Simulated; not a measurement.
# Ir6Sn7, PBE: a self-consistent calculation at fixed positions

Program: an electronic-structure code (development build), plane waves with its own PAW datasets. The cell is a slab in vacuum. It was generated, and needn't be a real material.

## Input

Lengths are in Å, energies in eV and positions fractional. Keys for the starting density, mixing and convergence are left out.

```yaml
crystal:
  lattice:
    - [5.932023, 0.0, 0.0]
    - [0.002129, -6.956647, 0.0]
    - [0.0, 0.0, 21.7002233]
  atoms:
    - { symbol: Ir, position: [0.263108, 0.813343, 0.46327097] }
    - { symbol: Ir, position: [0.747531, 0.31668, 0.60071072] }
    - { symbol: Ir, position: [0.251262, 0.185678, 0.39294761] }
    - { symbol: Ir, position: [0.714676, 0.798809, 0.46370622] }
    - { symbol: Ir, position: [0.258823, 0.30763, 0.60829896] }
    - { symbol: Ir, position: [0.75107, 0.176782, 0.39170104] }
    - { symbol: Sn, position: [0.49762, 0.45179, 0.49188205] }
    - { symbol: Sn, position: [0.46609, 0.946668, 0.58473597] }
    - { symbol: Sn, position: [0.993824, 0.534315, 0.40237699] }
    - { symbol: Sn, position: [0.998505, 0.664264, 0.56291574] }
    - { symbol: Sn, position: [0.010383, 0.142924, 0.50872296] }
    - { symbol: Sn, position: [0.984351, 0.940524, 0.39366665] }
    - { symbol: Sn, position: [0.485339, 0.926854, 0.39455109] }
kpoints:
  mp_grid: { grid: [3, 3, 1], shift: [0.5, 0.5, 0.0] }
magnetization:
  spin_polarized: false
scf:
  occupations: { method: fermi_dirac, width: 0.0309 }
  lower_state_search: "off"
hamiltonian:
  pseudopotentials: { kind: paw }
  xc: pbe
efield:
  axis: 3
  dipole_correction: true
basis:
  ecutwfc: 420
```

## Result

- Free energy: -113764.6917 eV per cell, -8751.1301 eV per atom (its zero depends on the PAW datasets)
- Energy extrapolated to zero smearing: -113764.6790 eV per cell
- Valence electrons: 200
- k-points at the start of the run: 5
- Spin: not polarised

Electrons near each atom are the smooth valence density's integral over a sphere (radii in Å: Ir 1.40, Sn 1.40). The spheres may overlap, only waves up to 11 Å⁻¹ are summed, and the values aren't ionic charges.

| Atom | Electrons |
|---|---|
| Ir 1 | 16.54 |
| Ir 2 | 15.60 |
| Ir 3 | 16.26 |
| Ir 4 | 16.42 |
| Ir 5 | 15.60 |
| Ir 6 | 16.38 |
| Sn 7 | 12.06 |
| Sn 8 | 12.03 |
| Sn 9 | 12.22 |
| Sn 10 | 12.09 |
| Sn 11 | 12.18 |
| Sn 12 | 13.54 |
| Sn 13 | 13.80 |

Long-wave Fourier components of the smooth valence density, as its integral over the cell times exp(-iG·r), in electrons:

| h k l | d, Å | Re | Im |
|---|---|---|---|
| 0 0 1 | 21.700 | -171 | -20.8 |
| 0 0 2 | 10.850 | 97.4 | 31.9 |
| 0 0 3 | 7.233 | -13.6 | -29.5 |
| 0 1 0 | 6.957 | 23.5 | -13.6 |
| 0 1 1 | 6.625 | -10.8 | -13.6 |
| 0 1 -1 | 6.625 | -26.9 | 26.0 |
| 1 0 0 | 5.932 | 6.52 | -3.06 |
| 0 1 2 | 5.856 | -6.68 | 41.5 |
| 0 1 -2 | 5.856 | 21.4 | -18.5 |
| 1 0 1 | 5.722 | -3.19 | -4.02 |
| 1 0 -1 | 5.722 | -7.33 | 8.91 |
| 0 0 4 | 5.425 | -46.3 | 17.4 |
| 1 0 2 | 5.205 | -0.64 | 7.99 |
| 1 0 -2 | 5.205 | 4.82 | -9.94 |

This state isn't known to be the ground state.
